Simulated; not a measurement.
# MnIn2O2H4, PBEsol +U: a self-consistent calculation at fixed positions

Program: an electronic-structure code (development build), plane waves with its own PAW datasets. The cell is a known structure type with other elements put in, at an estimated volume. It was generated, and needn't be a real material.

## Input

Lengths are in Å, energies in eV and positions fractional. Keys for the starting density, mixing and convergence are left out.

```yaml
crystal:
  lattice:
    - [3.71970722, 4.41806315, 0.0]
    - [3.71970722, -4.41806315, 0.0]
    - [0.55867363, 0.0, -3.66379895]
  atoms:
    - { symbol: Mn, position: [0.0, 0.0, 0.0], spin: 4.5 }
    - { symbol: In, position: [0.24089, 0.24089, 0.4415] }
    - { symbol: In, position: [0.75911, 0.75911, 0.5585] }
    - { symbol: O, position: [0.24432, 0.75568, 0.0] }
    - { symbol: O, position: [0.75568, 0.24432, 0.0] }
    - { symbol: H, position: [0.408189, 0.786764, 0.889308] }
    - { symbol: H, position: [0.213236, 0.591811, 0.110692] }
    - { symbol: H, position: [0.591811, 0.213236, 0.110692] }
    - { symbol: H, position: [0.786764, 0.408189, 0.889308] }
kpoints:
  mp_grid: { grid: [3, 3, 5], shift: [0.5, 0.5, 0.5] }
magnetization:
  spin_polarized: true
scf:
  occupations: { method: fermi_dirac, width: 0.0674 }
  lower_state_search: "off"
hamiltonian:
  pseudopotentials: { kind: paw }
  xc: pbesol
  hubbard:
    projectors: all-electron-ortho-atomic
    sites: [{ species: Mn, l: d, u: 4.83, j: 0.82 }]
basis:
  ecutwfc: 420
```

## Result

- Free energy: -16098.6327 eV per cell, -1788.7370 eV per atom (its zero depends on the PAW datasets)
- Energy extrapolated to zero smearing: -16098.6114 eV per cell
- Valence electrons: 57
- k-points at the start of the run: 16
- Spin: collinear
- Total spin moment of the cell: about 3.6 μB

Electrons near each atom are the smooth valence density's integral over a sphere (radii in Å: Mn 1.40, In 1.40, O 0.95, H 0.66). The spheres may overlap, only waves up to 11 Å⁻¹ are summed, and the values aren't ionic charges. The spin moments are the program's own, from other spheres that don't overlap.

| Atom | Electrons | Spin moment, μB |
|---|---|---|
| Mn 1 | 14.48 | 3.32 |
| In 2 | 11.53 | -0.02 |
| In 3 | 11.53 | -0.02 |
| O 4 | 5.97 | 0.00 |
| O 5 | 5.97 | 0.00 |
| H 6 | 1.04 | 0.00 |
| H 7 | 1.04 | 0.00 |
| H 8 | 1.04 | 0.00 |
| H 9 | 1.04 | 0.00 |

Eigenvalues of the Hubbard occupation matrices (spin up; spin down):

- Mn 1 3d: 0.89 0.94 0.97 0.98 0.99; 0.01 0.02 0.06 0.13 0.69

Long-wave Fourier components of the smooth valence density, as its integral over the cell times exp(-iG·r), in electrons:

| h k l | d, Å | Re | Im |
|---|---|---|---|
| 0 1 0 | 5.653 | 14.0 | 0.00 |
| 1 0 0 | 5.653 | 14.0 | 0.00 |
| 1 -1 0 | 4.418 | 19.7 | 0.00 |
| 1 1 0 | 3.677 | 4.89 | 0.00 |
| 0 0 1 | 3.664 | 6.93 | 0.00 |
| 0 1 1 | 3.251 | 3.70 | 0.00 |
| 1 0 1 | 3.251 | 3.70 | 0.00 |
| 0 1 -1 | 2.924 | 14.7 | 0.00 |
| 1 0 -1 | 2.924 | 14.7 | 0.00 |
| 0 2 0 | 2.826 | -13.3 | 0.00 |
| 2 0 0 | 2.826 | -13.3 | 0.00 |
| 1 -1 1 | 2.820 | -12.8 | 0.00 |
| 1 -1 -1 | 2.820 | -12.8 | 0.00 |
| 1 1 1 | 2.816 | 32.4 | 0.00 |

This state isn't known to be the ground state.
